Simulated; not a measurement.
# Br2Pt4, r2SCAN: a self-consistent calculation at fixed positions

Program: an electronic-structure code (development build), plane waves with its own PAW datasets. The cell is a known structure type with other elements put in, at an estimated volume, with no exact symmetry. It was generated, and needn't be a real material.

## Input

Lengths are in Å, energies in eV and positions fractional. Keys for the starting density, mixing and convergence are left out.

```yaml
crystal:
  lattice:
    - [-0.05003009, 3.88230163, 3.86759099]
    - [3.75353164, 0.17160778, 3.64595412]
    - [3.88984917, 3.7969823, 0.03529026]
  atoms:
    - { symbol: Br, position: [0.980452, 0.005681, 0.969639] }
    - { symbol: Br, position: [0.282458, 0.252049, 0.228467] }
    - { symbol: Pt, position: [0.632872, 0.62904, 0.635549] }
    - { symbol: Pt, position: [0.172876, 0.639994, 0.598489] }
    - { symbol: Pt, position: [0.608866, 0.608742, 0.11069] }
    - { symbol: Pt, position: [0.631635, 0.122226, 0.632332] }
kpoints:
  mp_grid: { grid: [4, 4, 4], shift: [0.0, 0.0, 0.5] }
magnetization:
  spin_polarized: false
scf:
  occupations: { method: cold, width: 0.1234 }
  lower_state_search: "off"
hamiltonian:
  pseudopotentials: { kind: paw }
  xc: r2scan
basis:
  ecutwfc: 500
```

## Result

- Free energy: -55727.7658 eV per cell, -9287.9610 eV per atom (its zero depends on the PAW datasets)
- Energy extrapolated to zero smearing: -55727.7692 eV per cell
- Valence electrons: 86
- k-points at the start of the run: 32
- Spin: not polarised

Electrons near each atom are the smooth valence density's integral over a sphere (radii in Å: Br 1.40, Pt 1.40). The spheres may overlap, only waves up to 11 Å⁻¹ are summed, and the values aren't ionic charges.

| Atom | Electrons |
|---|---|
| Br 1 | 6.01 |
| Br 2 | 6.03 |
| Pt 3 | 17.08 |
| Pt 4 | 16.99 |
| Pt 5 | 17.11 |
| Pt 6 | 17.16 |

Long-wave Fourier components of the smooth valence density, as its integral over the cell times exp(-iG·r), in electrons:

| h k l | d, Å | Re | Im |
|---|---|---|---|
| 1 0 0 | 4.501 | -19.8 | 13.3 |
| 1 1 1 | 4.423 | -13.1 | -14.8 |
| 0 0 1 | 4.361 | -14.2 | 16.3 |
| 0 1 0 | 4.158 | -14.5 | 15.0 |
| 0 1 1 | 3.842 | -2.38 | 0.01 |
| 1 0 1 | 3.746 | -3.51 | 1.19 |
| 1 1 0 | 3.729 | 6.94 | 0.47 |
| 1 0 -1 | 2.746 | 5.46 | 3.73 |
| 2 1 1 | 2.740 | 5.10 | 9.92 |
| 1 1 2 | 2.717 | 5.12 | -2.19 |
| 1 -1 0 | 2.649 | 4.39 | 2.31 |
| 1 2 1 | 2.611 | 3.07 | 3.02 |
| 0 1 -1 | 2.556 | 3.62 | -3.39 |
| 0 1 2 | 2.339 | 9.66 | 15.6 |

This state isn't known to be the ground state.
